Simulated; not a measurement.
# RbF3Nb, PBE: a self-consistent calculation at fixed positions

Program: an electronic-structure code (development build), plane waves with its own PAW datasets. The cell is a known structure type with other elements put in, then strained and with its atoms displaced. It was generated, and needn't be a real material.

## Input

Lengths are in Å, energies in eV and positions fractional. Keys for the starting density, mixing and convergence are left out.

```yaml
crystal:
  lattice:
    - [4.313592, -0.066744, 0.046378]
    - [-0.066744, 4.232251, -0.004137]
    - [0.046378, -0.004137, 4.199743]
  atoms:
    - { symbol: Rb, position: [0.013144, 0.017473, 0.001017] }
    - { symbol: F, position: [0.508402, 0.470192, 0.024488] }
    - { symbol: F, position: [0.013098, 0.513225, 0.538151] }
    - { symbol: F, position: [0.528731, 0.99061, 0.482059] }
    - { symbol: Nb, position: [0.524182, 0.495899, 0.516187] }
kpoints:
  mp_grid: { grid: [4, 4, 4], shift: [0.0, 0.5, 0.5] }
magnetization:
  spin_polarized: false
scf:
  occupations: { method: gaussian, width: 0.0508 }
  lower_state_search: "off"
hamiltonian:
  pseudopotentials: { kind: paw }
  xc: pbe
basis:
  ecutwfc: 420
```

## Result

- Free energy: -10246.4212 eV per cell, -2049.2842 eV per atom (its zero depends on the PAW datasets)
- Energy extrapolated to zero smearing: -10246.4136 eV per cell
- Valence electrons: 43
- k-points at the start of the run: 32
- Spin: not polarised

Electrons near each atom are the smooth valence density's integral over a sphere (radii in Å: Rb 1.40, F 0.96, Nb 1.40). The spheres may overlap, only waves up to 11 Å⁻¹ are summed, and the values aren't ionic charges.

| Atom | Electrons |
|---|---|
| Rb 1 | 7.49 |
| F 2 | 6.75 |
| F 3 | 6.73 |
| F 4 | 6.75 |
| Nb 5 | 11.63 |

Long-wave Fourier components of the smooth valence density, as its integral over the cell times exp(-iG·r), in electrons:

| h k l | d, Å | Re | Im |
|---|---|---|---|
| 1 0 0 | 4.311 | -9.38 | 1.85 |
| 0 1 0 | 4.231 | -9.41 | -1.16 |
| 0 0 1 | 4.199 | -9.31 | 0.72 |
| 1 -1 0 | 3.068 | 5.70 | -1.14 |
| 1 0 1 | 3.041 | 5.89 | 0.37 |
| 0 1 -1 | 2.982 | 5.70 | -0.23 |
| 0 1 1 | 2.978 | 5.26 | -3.85 |
| 1 0 -1 | 2.976 | 5.31 | -3.64 |
| 1 1 0 | 2.974 | 5.38 | 0.65 |
| 1 -1 1 | 2.497 | 11.9 | -2.05 |
| 1 -1 -1 | 2.458 | 11.7 | -0.41 |
| 1 1 1 | 2.443 | 11.7 | -1.40 |
| 1 1 -1 | 2.411 | 11.6 | 0.19 |
| 2 0 0 | 2.156 | 18.9 | -4.33 |

This state isn't known to be the ground state.
